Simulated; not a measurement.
# Tb2Sb4, r2SCAN: a self-consistent calculation at fixed positions

Program: an electronic-structure code (development build), plane waves with its own PAW datasets. The cell is a known structure type with other elements put in, at an estimated volume. It was generated, and needn't be a real material.

## Input

Lengths are in Å, energies in eV and positions fractional. Keys for the starting density, mixing and convergence are left out.

```yaml
crystal:
  lattice:
    - [0.0, 0.0, 5.99398]
    - [3.673505, -3.673505, 2.99699]
    - [3.673505, 3.673505, -2.99699]
  atoms:
    - { symbol: Tb, position: [0.25, 0.0, 0.0] }
    - { symbol: Tb, position: [0.75, 0.0, 0.0] }
    - { symbol: Sb, position: [0.658, 0.5, 0.816] }
    - { symbol: Sb, position: [0.158, 0.184, 0.5] }
    - { symbol: Sb, position: [0.342, 0.5, 0.184] }
    - { symbol: Sb, position: [0.842, 0.816, 0.5] }
kpoints:
  mp_grid: { grid: [4, 4, 4], shift: [0.0, 0.5, 0.5] }
magnetization:
  spin_polarized: false
scf:
  occupations: { method: fermi_dirac }
  lower_state_search: standard
hamiltonian:
  pseudopotentials: { kind: paw }
  xc: r2scan
basis:
  ecutwfc: 500
```

## Result

- Free energy: -45901.9489 eV per cell, -7650.3248 eV per atom (its zero depends on the PAW datasets)
- Energy extrapolated to zero smearing: -45901.8160 eV per cell
- Valence electrons: 98
- k-points at the start of the run: 32 (the crystal's symmetry wasn't imposed)
- Spin: not polarised

Electrons near each atom are the smooth valence density's integral over a sphere (radii in Å: Tb 1.40, Sb 1.40). The spheres may overlap, only waves up to 11 Å⁻¹ are summed, and the values aren't ionic charges.

| Atom | Electrons |
|---|---|
| Tb 1 | 16.95 |
| Tb 2 | 16.95 |
| Sb 3 | 13.08 |
| Sb 4 | 13.08 |
| Sb 5 | 13.08 |
| Sb 6 | 13.08 |

Long-wave Fourier components of the smooth valence density, as its integral over the cell times exp(-iG·r), in electrons:

| h k l | d, Å | Re | Im |
|---|---|---|---|
| 0 0 1 | 5.195 | 16.6 | 0.00 |
| 0 1 0 | 5.195 | 16.6 | 0.00 |
| 0 1 1 | 3.674 | 9.90 | 0.00 |
| 0 1 -1 | 3.674 | 9.90 | 0.00 |
| 2 1 -1 | 2.997 | 12.4 | 0.00 |
| 1 0 1 | 2.881 | -26.2 | 0.00 |
| 1 0 -2 | 2.881 | 26.2 | 0.00 |
| 1 1 1 | 2.881 | 26.2 | 0.00 |
| 1 1 -2 | 2.881 | -26.2 | 0.00 |
| 1 2 0 | 2.881 | -26.2 | 0.00 |
| 1 2 -1 | 2.881 | 26.2 | 0.00 |
| 1 -1 0 | 2.881 | 26.2 | 0.00 |
| 1 -1 -1 | 2.881 | -26.2 | 0.00 |
| 0 0 2 | 2.598 | 25.3 | 0.00 |

This state isn't known to be the ground state.
